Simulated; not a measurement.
# C2NPH6, r2SCAN: a self-consistent calculation at fixed positions

Program: an electronic-structure code (development build), plane waves with its own PAW datasets. The system is an isolated atom, molecule or cluster in a periodic box.

## Input

Lengths are in Å, energies in eV and positions fractional. Keys for the starting density, mixing and convergence are left out.

```yaml
crystal:
  lattice:
    - [11.876736, 0.0, 0.0]
    - [0.0, 14.385412, 0.0]
    - [0.0, 0.0, 11.511593]
  atoms:
    - { symbol: C, position: [0.509230215, 0.377884009, 0.508247053] }
    - { symbol: "N", position: [0.459652826, 0.448009619, 0.451163307] }
    - { symbol: C, position: [0.450421262, 0.540487341, 0.511279022] }
    - { symbol: P, position: [0.581375223, 0.604811698, 0.495065583] }
    - { symbol: H, position: [0.539077541, 0.389012308, 0.588847232] }
    - { symbol: H, position: [0.510519765, 0.316253037, 0.465719704] }
    - { symbol: H, position: [0.383053919, 0.575518564, 0.472312554] }
    - { symbol: H, position: [0.431346416, 0.528650065, 0.604795749] }
    - { symbol: H, position: [0.541102801, 0.683746963, 0.441722561] }
    - { symbol: H, position: [0.616946081, 0.558614184, 0.395204251] }
kpoints:
  mp_grid: { grid: [1, 1, 1], shift: [0.0, 0.0, 0.0] }
magnetization:
  spin_polarized: false
scf:
  occupations: { method: fermi_dirac }
  lower_state_search: "off"
hamiltonian:
  pseudopotentials: { kind: paw }
  xc: r2scan
basis:
  ecutwfc: 500
```

## Result

- Free energy: -1741.7191 eV per cell, -174.1719 eV per atom (its zero depends on the PAW datasets)
- Energy extrapolated to zero smearing: -1741.7191 eV per cell
- Valence electrons: 24
- k-points at the start of the run: 1
- Spin: not polarised

Electrons near each atom are the smooth valence density's integral over a sphere (radii in Å: C 1.06, N 1.02, P 1.39, H 0.66). The spheres may overlap, only waves up to 11 Å⁻¹ are summed, and the values aren't ionic charges.

| Atom | Electrons |
|---|---|
| C 1 | 4.76 |
| N 2 | 5.22 |
| C 3 | 4.60 |
| P 4 | 5.24 |
| H 5 | 0.99 |
| H 6 | 0.98 |
| H 7 | 0.94 |
| H 8 | 0.86 |
| H 9 | 0.78 |
| H 10 | 0.76 |

Long-wave Fourier components of the smooth valence density, as its integral over the cell times exp(-iG·r), in electrons:

| h k l | d, Å | Re | Im |
|---|---|---|---|
| 0 1 0 | 14.385 | -19.4 | -0.02 |
| 1 0 0 | 11.877 | -21.5 | 0.26 |
| 0 0 1 | 11.512 | -22.1 | -1.43 |
| 1 1 0 | 9.159 | 16.0 | 1.10 |
| 1 -1 0 | 9.159 | 18.6 | -0.25 |
| 0 1 1 | 8.988 | 18.0 | 1.23 |
| 0 1 -1 | 8.988 | 17.6 | -1.03 |
| 1 0 1 | 8.266 | 20.0 | 1.09 |
| 1 0 -1 | 8.266 | 19.6 | -1.38 |
| 0 2 0 | 7.193 | 9.16 | -0.11 |
| 1 1 1 | 7.167 | -15.1 | -1.71 |
| 1 1 -1 | 7.167 | -14.5 | -0.65 |
| 1 -1 1 | 7.167 | -17.0 | -1.16 |
| 1 -1 -1 | 7.167 | -17.1 | 1.60 |

This state isn't known to be the ground state.
